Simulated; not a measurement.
# RhZr, a composed functional: a self-consistent calculation at fixed positions

Program: an electronic-structure code (development build), plane waves with its own PAW datasets. The system is an isolated atom, molecule or cluster in a periodic box.

## Input

Lengths are in Å, energies in eV and positions fractional. Keys for the starting density, mixing and convergence are left out.

```yaml
crystal:
  lattice:
    - [10.688135, 0.0, 0.0]
    - [0.0, 14.863074, 0.0]
    - [0.0, 0.0, 12.860663]
  atoms:
    - { symbol: Rh, position: [0.725275, 0.506251, 0.988164] }
    - { symbol: Zr, position: [0.679906, 0.702365, 0.215442] }
kpoints:
  mp_grid: { grid: [1, 1, 1], shift: [0.0, 0.0, 0.0] }
magnetization:
  spin_polarized: false
scf:
  occupations: { method: fermi_dirac }
  lower_state_search: "off"
hamiltonian:
  pseudopotentials: { kind: paw }
  xc: { exchange: r2scan, correlation: pbe }
basis:
  ecutwfc: 500
```

## Result

- Free energy: -10595.5909 eV per cell, -5297.7954 eV per atom (its zero depends on the PAW datasets)
- Energy extrapolated to zero smearing: -10595.3554 eV per cell
- Valence electrons: 29
- k-points at the start of the run: 1
- Spin: not polarised

Electrons near each atom are the smooth valence density's integral over a sphere (radii in Å: Rh 1.40, Zr 1.40). The spheres may overlap, only waves up to 11 Å⁻¹ are summed, and the values aren't ionic charges.

| Atom | Electrons |
|---|---|
| Rh 1 | 15.80 |
| Zr 2 | 9.66 |

Long-wave Fourier components of the smooth valence density, as its integral over the cell times exp(-iG·r), in electrons:

| h k l | d, Å | Re | Im |
|---|---|---|---|
| 0 1 0 | 14.863 | -20.1 | 11.7 |
| 0 0 1 | 12.861 | 19.0 | -9.90 |
| 1 0 0 | 10.688 | -7.24 | 26.2 |
| 0 1 1 | 9.725 | -6.70 | 5.03 |
| 0 1 -1 | 9.725 | -27.0 | 0.95 |
| 1 1 0 | 8.678 | -6.02 | -23.1 |
| 1 -1 0 | 8.678 | 13.7 | -14.3 |
| 1 0 1 | 8.220 | 4.71 | 22.0 |
| 1 0 -1 | 8.220 | -11.6 | 13.6 |
| 0 2 0 | 7.431 | 7.17 | -7.17 |
| 1 1 1 | 7.193 | -5.48 | -9.53 |
| 1 1 -1 | 7.193 | 5.71 | -24.4 |
| 1 -1 1 | 7.193 | 7.70 | -24.5 |
| 1 -1 -1 | 7.193 | 2.84 | -5.30 |

This state isn't known to be the ground state.
